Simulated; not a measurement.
# Dy2Sn2As2, PBE +U: a self-consistent calculation at fixed positions

Program: an electronic-structure code (development build), plane waves with its own PAW datasets. The cell is a known structure type with other elements put in, then strained and with its atoms displaced. It was generated, and needn't be a real material.

## Input

Lengths are in Å, energies in eV and positions fractional. Keys for the starting density, mixing and convergence are left out.

```yaml
crystal:
  lattice:
    - [3.935649, -0.011351, 0.005758]
    - [-1.977655, 3.399127, -0.00522]
    - [0.01799, -0.008446, 12.294385]
  atoms:
    - { symbol: Dy, position: [0.353452, 0.734948, 0.026464] }
    - { symbol: Dy, position: [0.624804, 0.302845, 0.498038] }
    - { symbol: Sn, position: [0.00013, 0.981185, 0.281402] }
    - { symbol: Sn, position: [0.915858, 0.893635, 0.783261] }
    - { symbol: As, position: [0.39119, 0.666972, 0.681862] }
    - { symbol: As, position: [0.722021, 0.404463, 0.166956] }
kpoints:
  mp_grid: { grid: [5, 5, 2], shift: [0.0, 0.5, 0.5] }
magnetization:
  spin_polarized: true
scf:
  occupations: { method: fermi_dirac }
hamiltonian:
  pseudopotentials: { kind: paw }
  xc: pbe
  hubbard:
    projectors: all-electron-ortho-atomic
    sites: [{ species: Dy, l: f, u_eff: 2.94 }]
basis:
  ecutwfc: 420
```

## Result

- Free energy: -42970.8225 eV per cell, -7161.8038 eV per atom (its zero depends on the PAW datasets)
- Energy extrapolated to zero smearing: -42970.7029 eV per cell
- Valence electrons: 98
- k-points at the start of the run: 25
- Spin: collinear
- Total spin moment of the cell: about 9.4 μB

Electrons near each atom are the smooth valence density's integral over a sphere (radii in Å: Dy 1.40, Sn 1.40, As 1.40). The spheres may overlap, only waves up to 11 Å⁻¹ are summed, and the values aren't ionic charges. The spin moments are the program's own, from other spheres that don't overlap.

| Atom | Electrons | Spin moment, μB |
|---|---|---|
| Dy 1 | 17.88 | 4.40 |
| Dy 2 | 17.78 | 4.44 |
| Sn 3 | 12.31 | 0.00 |
| Sn 4 | 12.47 | 0.00 |
| As 5 | 14.43 | 0.01 |
| As 6 | 14.37 | 0.00 |

Long-wave Fourier components of the smooth valence density, as its integral over the cell times exp(-iG·r), in electrons:

| h k l | d, Å | Re | Im |
|---|---|---|---|
| 0 0 1 | 12.294 | 1.10 | -2.83 |
| 0 0 2 | 6.147 | -3.70 | -17.5 |
| 0 0 3 | 4.098 | -2.58 | -11.0 |
| 1 -1 0 | 3.413 | -4.49 | -4.53 |
| 1 0 0 | 3.396 | -11.6 | 7.08 |
| 0 1 0 | 3.393 | -4.22 | 10.6 |
| 1 -1 1 | 3.292 | -21.7 | 15.6 |
| 1 -1 -1 | 3.286 | 11.2 | 7.71 |
| 1 0 1 | 3.275 | 13.1 | -16.6 |
| 0 1 -1 | 3.272 | 16.5 | 18.5 |
| 1 0 -1 | 3.272 | -5.29 | -5.29 |
| 0 1 1 | 3.270 | -15.2 | 21.1 |
| 0 0 4 | 3.074 | 27.6 | -0.38 |
| 1 -1 2 | 2.988 | -22.4 | 10.9 |

This state isn't known to be the ground state. An open f shell has many self-consistent states, and a run often ends in a higher one.
